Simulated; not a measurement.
# Re2O12Hf4Fe2, PBE +U: a self-consistent calculation at fixed positions

Program: an electronic-structure code (development build), plane waves with its own PAW datasets. The cell is a known structure type with other elements put in, at an estimated volume. It was generated, and needn't be a real material.

## Input

Lengths are in Å, energies in eV and positions fractional. Keys for the starting density, mixing and convergence are left out.

```yaml
crystal:
  lattice:
    - [0.0, 10.49507576, 0.0]
    - [5.24753788, 0.0, 0.0]
    - [2.62376843, 2.62376843, -3.76517987]
  atoms:
    - { symbol: Re, position: [0.25, 0.5, 0.0], spin: 2.0 }
    - { symbol: Re, position: [0.75, 0.5, 0.0], spin: -2.0 }
    - { symbol: O, position: [0.1285, 0.257, 0.486] }
    - { symbol: O, position: [0.6285, 0.257, 0.486] }
    - { symbol: O, position: [0.3715, 0.743, 0.514] }
    - { symbol: O, position: [0.8715, 0.743, 0.514] }
    - { symbol: O, position: [0.1119, 0.2934, 0.0] }
    - { symbol: O, position: [0.6119, 0.2934, 0.0] }
    - { symbol: O, position: [0.1467, 0.7762, 0.0] }
    - { symbol: O, position: [0.6467, 0.7762, 0.0] }
    - { symbol: O, position: [0.3881, 0.7066, 0.0] }
    - { symbol: O, position: [0.8881, 0.7066, 0.0] }
    - { symbol: O, position: [0.3533, 0.2238, 0.0] }
    - { symbol: O, position: [0.8533, 0.2238, 0.0] }
    - { symbol: Hf, position: [0.375, 0.25, 0.5] }
    - { symbol: Hf, position: [0.875, 0.25, 0.5] }
    - { symbol: Hf, position: [0.125, 0.75, 0.5] }
    - { symbol: Hf, position: [0.625, 0.75, 0.5] }
    - { symbol: Fe, position: [0.0, 0.0, 0.0], spin: 4.0 }
    - { symbol: Fe, position: [0.5, 0.0, 0.0], spin: -4.0 }
kpoints:
  mp_grid: { grid: [2, 4, 5], shift: [0.0, 0.0, 0.0] }
magnetization:
  spin_polarized: true
scf:
  occupations: { method: gaussian, width: 0.2313 }
hamiltonian:
  pseudopotentials: { kind: paw }
  xc: pbe
  hubbard:
    projectors: atomic
    sites:
      - { species: Fe, l: d, u_eff: 5.53 }
      - { species: Re, l: d, u_eff: 1.73 }
basis:
  ecutwfc: 420
```

## Result

- Free energy: -100374.1419 eV per cell, -5018.7071 eV per atom (its zero depends on the PAW datasets)
- Energy extrapolated to zero smearing: -100374.0174 eV per cell
- Valence electrons: 238
- k-points at the start of the run: 22
- Spin: collinear

Electrons near each atom are the smooth valence density's integral over a sphere (radii in Å: Re 1.40, O 0.95, Hf 1.40, Fe 1.40). The spheres may overlap, only waves up to 11 Å⁻¹ are summed, and the values aren't ionic charges. The spin moments are the program's own, from other spheres that don't overlap.

| Atom | Electrons | Spin moment, μB |
|---|---|---|
| Re 1 | 16.38 | 0.00 |
| Re 2 | 16.38 | 0.00 |
| O 3 | 5.85 | 0.04 |
| O 4 | 5.85 | -0.04 |
| O 5 | 5.85 | -0.04 |
| O 6 | 5.85 | 0.04 |
| O 7 | 5.88 | 0.03 |
| O 8 | 5.88 | -0.03 |
| O 9 | 5.88 | 0.03 |
| O 10 | 5.88 | -0.03 |
| O 11 | 5.88 | -0.03 |
| O 12 | 5.88 | 0.03 |
| O 13 | 5.88 | -0.03 |
| O 14 | 5.88 | 0.03 |
| Hf 15 | 23.70 | 0.01 |
| Hf 16 | 23.70 | -0.01 |
| Hf 17 | 23.70 | -0.01 |
| Hf 18 | 23.70 | 0.01 |
| Fe 19 | 16.76 | 3.25 |
| Fe 20 | 16.76 | -3.25 |

Long-wave Fourier components of the smooth valence density, as its integral over the cell times exp(-iG·r), in electrons:

| h k l | d, Å | Re | Im |
|---|---|---|---|
| 0 1 0 | 4.305 | 1.73 | 0.00 |
| 2 0 0 | 4.305 | 1.73 | 0.00 |
| 0 1 1 | 4.305 | 1.73 | 0.00 |
| 2 0 1 | 4.305 | 1.73 | 0.00 |
| 0 0 1 | 3.765 | -13.2 | 0.00 |
| 2 -1 0 | 3.711 | -14.9 | 0.00 |
| 2 1 1 | 3.711 | -14.9 | 0.00 |
| 2 1 0 | 2.643 | 81.1 | 0.00 |
| 2 -1 1 | 2.643 | 81.1 | 0.00 |
| 2 -1 -1 | 2.643 | 81.1 | 0.00 |
| 2 1 2 | 2.643 | 81.1 | 0.00 |
| 0 2 1 | 2.624 | 84.9 | 0.00 |
| 4 0 1 | 2.624 | 84.9 | 0.00 |
| 0 1 -1 | 2.264 | 7.93 | 0.00 |

This state isn't known to be the ground state.
